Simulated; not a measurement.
# Ba2Ge, a composed functional: a self-consistent calculation at fixed positions

Program: an electronic-structure code (development build), plane waves with its own PAW datasets. The cell is a known structure type with other elements put in, at an estimated volume. It was generated, and needn't be a real material.

## Input

Lengths are in Å, energies in eV and positions fractional. Keys for the starting density, mixing and convergence are left out.

```yaml
crystal:
  lattice:
    - [0.0, 4.032216, 4.032216]
    - [4.032216, 0.0, 4.032216]
    - [4.032216, 4.032216, 0.0]
  atoms:
    - { symbol: Ba, position: [0.25, 0.25, 0.25] }
    - { symbol: Ba, position: [0.75, 0.75, 0.75] }
    - { symbol: Ge, position: [0.0, 0.0, 0.0] }
kpoints:
  mp_grid: { grid: [4, 4, 4], shift: [0.0, 0.0, 0.0] }
magnetization:
  spin_polarized: false
scf:
  occupations: { method: fermi_dirac }
  lower_state_search: "off"
hamiltonian:
  pseudopotentials: { kind: paw }
  xc: { exchange: { rpw86: 0.81, pbe: 0.19 }, correlation: lda }
basis:
  ecutwfc: 420
```

## Result

- Free energy: -16475.7864 eV per cell, -5491.9288 eV per atom (its zero depends on the PAW datasets)
- Energy extrapolated to zero smearing: -16475.7682 eV per cell
- Valence electrons: 34
- k-points at the start of the run: 8
- Spin: not polarised

Electrons near each atom are the smooth valence density's integral over a sphere (radii in Å: Ba 1.40, Ge 1.40). The spheres may overlap, only waves up to 11 Å⁻¹ are summed, and the values aren't ionic charges.

| Atom | Electrons |
|---|---|
| Ba 1 | 7.34 |
| Ba 2 | 7.34 |
| Ge 3 | 12.86 |

Long-wave Fourier components of the smooth valence density, as the integral over the cell of the density times exp(-iG·r), in electrons:

| h k l | d, Å | Re | Im |
|---|---|---|---|
| 0 0 1 | 4.656 | 12.1 | 0.00 |
| 0 1 0 | 4.656 | 12.1 | 0.00 |
| 1 0 0 | 4.656 | 12.1 | 0.00 |
| 1 1 1 | 4.656 | 12.1 | 0.00 |
| 0 1 1 | 4.032 | 0.93 | 0.00 |
| 1 0 1 | 4.032 | 0.93 | 0.00 |
| 1 1 0 | 4.032 | 0.93 | 0.00 |
| 0 1 -1 | 2.851 | 15.6 | 0.00 |
| 1 0 -1 | 2.851 | 15.6 | 0.00 |
| 1 1 2 | 2.851 | 15.6 | 0.00 |
| 1 -1 0 | 2.851 | 15.6 | 0.00 |
| 1 2 1 | 2.851 | 15.6 | 0.00 |
| 2 1 1 | 2.851 | 15.6 | 0.00 |
| 0 1 2 | 2.432 | 8.32 | 0.00 |

This state isn't known to be the ground state.
